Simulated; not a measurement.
# Cs2CdCl4, PBEsol: a self-consistent calculation at fixed positions

Program: an electronic-structure code (development build), plane waves with its own PAW datasets. The cell is a slab in vacuum. It was generated, and needn't be a real material.

## Input

Lengths are in Å, energies in eV and positions fractional. Keys for the starting density, mixing and convergence are left out.

```yaml
crystal:
  lattice:
    - [5.113082, 0.0, 0.0]
    - [2.556252, -8.59378, 0.0]
    - [0.0, 0.0, 18.68077388]
  atoms:
    - { symbol: Cs, position: [0.261931, 0.447286, 0.61767799] }
    - { symbol: Cs, position: [0.634738, 0.744924, 0.41339608] }
    - { symbol: Cd, position: [0.973419, 0.108275, 0.5113963] }
    - { symbol: Cl, position: [0.075343, 0.838964, 0.54876213] }
    - { symbol: Cl, position: [0.808793, 0.372788, 0.47608992] }
    - { symbol: Cl, position: [0.454333, 0.110058, 0.51111118] }
    - { symbol: Cl, position: [0.958336, 0.014092, 0.38232201] }
kpoints:
  mp_grid: { grid: [4, 2, 1], shift: [0.5, 0.5, 0.0] }
magnetization:
  spin_polarized: false
scf:
  occupations: { method: fermi_dirac }
hamiltonian:
  pseudopotentials: { kind: paw }
  xc: pbesol
basis:
  ecutwfc: 420
```

## Result

- Free energy: -23608.2659 eV per cell, -3372.6094 eV per atom (its zero depends on the PAW datasets)
- Energy extrapolated to zero smearing: -23608.2659 eV per cell
- Valence electrons: 66
- k-points at the start of the run: 4
- Spin: not polarised

Electrons near each atom are the smooth valence density's integral over a sphere (radii in Å: Cs 1.40, Cd 1.40, Cl 1.28). The spheres may overlap, only waves up to 11 Å⁻¹ are summed, and the values aren't ionic charges.

| Atom | Electrons |
|---|---|
| Cs 1 | 6.66 |
| Cs 2 | 6.68 |
| Cd 3 | 18.82 |
| Cl 4 | 6.21 |
| Cl 5 | 6.22 |
| Cl 6 | 6.23 |
| Cl 7 | 6.19 |

Long-wave Fourier components of the smooth valence density, as its integral over the cell times exp(-iG·r), in electrons:

| h k l | d, Å | Re | Im |
|---|---|---|---|
| 0 0 1 | 18.681 | -59.0 | -0.62 |
| 0 0 2 | 9.340 | 42.2 | 0.38 |
| 0 1 0 | 8.594 | 18.1 | -10.6 |
| 0 1 1 | 7.807 | -14.1 | 5.19 |
| 0 1 -1 | 7.807 | -21.3 | 16.7 |
| 0 1 2 | 6.324 | 11.5 | -5.64 |
| 0 1 -2 | 6.324 | 22.0 | -18.5 |
| 0 0 3 | 6.227 | -24.5 | 1.17 |
| 0 1 3 | 5.042 | -10.7 | 12.7 |
| 0 1 -3 | 5.042 | -19.5 | 14.4 |
| 1 0 0 | 4.901 | 19.4 | 3.83 |
| 1 1 0 | 4.901 | 16.5 | -5.65 |
| 1 0 1 | 4.740 | -9.88 | -4.36 |
| 1 0 -1 | 4.740 | -26.4 | -4.34 |

This state isn't known to be the ground state.
